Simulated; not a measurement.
# TiGaCo2, r2SCAN: a self-consistent calculation at fixed positions

Program: an electronic-structure code (development build), plane waves with its own PAW datasets. The cell matches entry 1524094 of the Crystallography Open Database, at 0.974 times its volume per atom.

## Input

Lengths are in Å, energies in eV and positions fractional. Keys for the starting density, mixing and convergence are left out.

```yaml
crystal:
  lattice:
    - [0.0, 2.896253, 2.896253]
    - [2.896253, 0.0, 2.896253]
    - [2.896253, 2.896253, 0.0]
  atoms:
    - { symbol: Ti, position: [0.5, 0.5, 0.5] }
    - { symbol: Ga, position: [0.0, 0.0, 0.0] }
    - { symbol: Co, position: [0.25, 0.25, 0.25] }
    - { symbol: Co, position: [0.75, 0.75, 0.75] }
kpoints:
  mp_grid: { grid: [5, 5, 5], shift: [0.0, 0.0, 0.0] }
magnetization:
  spin_polarized: false
scf:
  occupations: { method: fermi_dirac }
  lower_state_search: "off"
hamiltonian:
  pseudopotentials: { kind: paw }
  xc: r2scan
basis:
  ecutwfc: 500
```

## Result

- Free energy: -16559.4780 eV per cell, -4139.8695 eV per atom (its zero depends on the PAW datasets)
- Energy extrapolated to zero smearing: -16559.4161 eV per cell
- Valence electrons: 59
- k-points at the start of the run: 10
- Spin: not polarised

Electrons near each atom are the smooth valence density's integral over a sphere (radii in Å: Ti 1.40, Ga 1.40, Co 1.39). The spheres may overlap, only waves up to 11 Å⁻¹ are summed, and the values aren't ionic charges.

| Atom | Electrons |
|---|---|
| Ti 1 | 11.15 |
| Ga 2 | 12.49 |
| Co 3 | 16.93 |
| Co 4 | 16.93 |

Long-wave Fourier components of the smooth valence density, as its integral over the cell times exp(-iG·r), in electrons:

| h k l | d, Å | Re | Im |
|---|---|---|---|
| 0 0 1 | 3.344 | 1.73 | 0.00 |
| 0 1 0 | 3.344 | 1.73 | 0.00 |
| 1 0 0 | 3.344 | 1.73 | 0.00 |
| 1 1 1 | 3.344 | 1.73 | 0.00 |
| 0 1 1 | 2.896 | -8.84 | 0.00 |
| 1 0 1 | 2.896 | -8.84 | 0.00 |
| 1 1 0 | 2.896 | -8.84 | 0.00 |
| 0 1 -1 | 2.048 | 31.5 | 0.00 |
| 1 0 -1 | 2.048 | 31.5 | 0.00 |
| 1 1 2 | 2.048 | 31.5 | 0.00 |
| 1 2 1 | 2.048 | 31.5 | 0.00 |
| 1 -1 0 | 2.048 | 31.5 | 0.00 |
| 2 1 1 | 2.048 | 31.5 | 0.00 |
| 0 1 2 | 1.746 | 2.26 | 0.00 |

This state isn't known to be the ground state.
